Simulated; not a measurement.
# ORb3Be2F8, PBE: a self-consistent calculation at fixed positions

Program: an electronic-structure code (development build), plane waves with its own PAW datasets. The cell is a known structure type with other elements put in, then strained and with its atoms displaced. It was generated, and needn't be a real material.

## Input

Lengths are in Å, energies in eV and positions fractional. Keys for the starting density, mixing and convergence are left out.

```yaml
crystal:
  lattice:
    - [5.718557, -0.028833, 0.194651]
    - [-2.884248, 4.837131, -0.158636]
    - [0.253365, -0.092149, 7.184418]
  atoms:
    - { symbol: O, position: [0.984101, 0.989399, 0.010817] }
    - { symbol: Rb, position: [0.008252, 0.988115, 0.483847] }
    - { symbol: Rb, position: [0.309439, 0.617233, 0.154775] }
    - { symbol: Rb, position: [0.706674, 0.346851, 0.85931] }
    - { symbol: Be, position: [0.33142, 0.612094, 0.740977] }
    - { symbol: Be, position: [0.699437, 0.34727, 0.278125] }
    - { symbol: F, position: [0.319682, 0.648598, 0.548081] }
    - { symbol: F, position: [0.694782, 0.33898, 0.487714] }
    - { symbol: F, position: [0.204871, 0.788424, 0.799811] }
    - { symbol: F, position: [0.183327, 0.396216, 0.830617] }
    - { symbol: F, position: [0.620358, 0.817223, 0.830317] }
    - { symbol: F, position: [0.782001, 0.183098, 0.168132] }
    - { symbol: F, position: [0.397569, 0.208913, 0.189616] }
    - { symbol: F, position: [0.812266, 0.612734, 0.17192] }
kpoints:
  mp_grid: { grid: [4, 4, 3], shift: [0.0, 0.0, 0.0] }
magnetization:
  spin_polarized: false
scf:
  occupations: { method: fermi_dirac }
  lower_state_search: "off"
hamiltonian:
  pseudopotentials: { kind: paw }
  xc: pbe
basis:
  ecutwfc: 420
```

## Result

- Free energy: -17026.5965 eV per cell, -1216.1855 eV per atom (its zero depends on the PAW datasets)
- Energy extrapolated to zero smearing: -17026.4197 eV per cell
- Valence electrons: 93
- k-points at the start of the run: 26
- Spin: not polarised

Electrons near each atom are the smooth valence density's integral over a sphere (radii in Å: O 0.95, Rb 1.40, Be 1.31, F 0.96). The spheres may overlap, only waves up to 11 Å⁻¹ are summed, and the values aren't ionic charges.

| Atom | Electrons |
|---|---|
| O 1 | 5.04 |
| Rb 2 | 7.45 |
| Rb 3 | 7.53 |
| Rb 4 | 7.55 |
| Be 5 | 8.67 |
| Be 6 | 6.66 |
| F 7 | 6.78 |
| F 8 | 6.76 |
| F 9 | 6.71 |
| F 10 | 6.90 |
| F 11 | 6.69 |
| F 12 | 6.78 |
| F 13 | 6.71 |
| F 14 | 6.75 |

Long-wave Fourier components of the smooth valence density, as its integral over the cell times exp(-iG·r), in electrons:

| h k l | d, Å | Re | Im |
|---|---|---|---|
| 0 0 1 | 7.170 | 11.3 | 0.15 |
| 1 -1 0 | 4.931 | -5.61 | 1.96 |
| 1 0 0 | 4.893 | -0.03 | 1.43 |
| 0 1 0 | 4.821 | -7.13 | -0.33 |
| 1 -1 1 | 4.208 | -8.82 | -1.42 |
| 1 0 1 | 4.132 | 10.1 | 2.72 |
| 0 1 -1 | 4.048 | 11.4 | 0.50 |
| 1 0 -1 | 3.957 | -7.49 | 2.20 |
| 0 1 1 | 3.955 | -9.81 | -1.83 |
| 1 -1 -1 | 3.932 | 12.7 | 6.24 |
| 0 0 2 | 3.585 | -5.70 | -2.20 |
| 1 -1 2 | 3.005 | 4.31 | 0.71 |
| 1 0 2 | 2.958 | 6.09 | 4.90 |
| 0 1 -2 | 2.912 | 5.05 | -3.07 |

This state isn't known to be the ground state.
